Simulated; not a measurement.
# AgAsSe2, revPBE: a self-consistent calculation at fixed positions

Program: an electronic-structure code (development build), plane waves with its own PAW datasets. The cell is strained, with displaced atoms. It was generated, and needn't be a real material.

## Input

Lengths are in Å, energies in eV and positions fractional. Keys for the starting density, mixing and convergence are left out.

```yaml
crystal:
  lattice:
    - [3.927437, -0.058468, -0.06709]
    - [-2.014353, 3.481751, 0.033262]
    - [-2.096989, 1.179503, 7.063535]
  atoms:
    - { symbol: Ag, position: [0.48641, 0.477808, 0.516507] }
    - { symbol: As, position: [0.982477, 0.990955, 0.999872] }
    - { symbol: Se, position: [0.257356, 0.676784, 0.782486] }
    - { symbol: Se, position: [0.709192, 0.274202, 0.221727] }
kpoints:
  mp_grid: { grid: [5, 5, 3], shift: [0.0, 0.0, 0.5] }
magnetization:
  spin_polarized: false
scf:
  occupations: { method: fermi_dirac }
  lower_state_search: "off"
hamiltonian:
  pseudopotentials: { kind: paw }
  xc: revpbe
basis:
  ecutwfc: 420
```

## Result

- Free energy: -23403.1679 eV per cell, -5850.7920 eV per atom (its zero depends on the PAW datasets)
- Energy extrapolated to zero smearing: -23403.1481 eV per cell
- Valence electrons: 66
- k-points at the start of the run: 38
- Spin: not polarised

Electrons near each atom are the smooth valence density's integral over a sphere (radii in Å: Ag 1.40, As 1.40, Se 1.40). The spheres may overlap, only waves up to 11 Å⁻¹ are summed, and the values aren't ionic charges.

| Atom | Electrons |
|---|---|
| Ag 1 | 17.81 |
| As 2 | 13.71 |
| Se 3 | 14.93 |
| Se 4 | 14.87 |

Long-wave Fourier components of the smooth valence density, as the integral over the cell of the density times exp(-iG·r), in electrons:

| h k l | d, Å | Re | Im |
|---|---|---|---|
| 0 0 1 | 7.027 | 1.90 | 1.74 |
| 0 0 2 | 3.514 | 2.42 | -2.29 |
| 1 -1 -1 | 3.426 | 3.15 | -0.36 |
| 0 1 0 | 3.406 | -9.86 | -2.36 |
| 1 0 0 | 3.312 | -6.41 | -0.36 |
| 0 1 1 | 3.279 | 1.30 | -2.13 |
| 1 -1 0 | 3.256 | 3.30 | 0.83 |
| 1 0 -1 | 3.237 | 0.82 | 0.95 |
| 1 -1 -2 | 2.929 | 43.3 | 1.93 |
| 0 1 -1 | 2.889 | 40.0 | 6.62 |
| 1 0 1 | 2.802 | 40.9 | 2.61 |
| 1 0 -2 | 2.671 | -6.49 | -2.94 |
| 0 1 2 | 2.670 | -3.88 | 1.14 |
| 1 -1 1 | 2.635 | -14.1 | 3.03 |

This state isn't known to be the ground state.
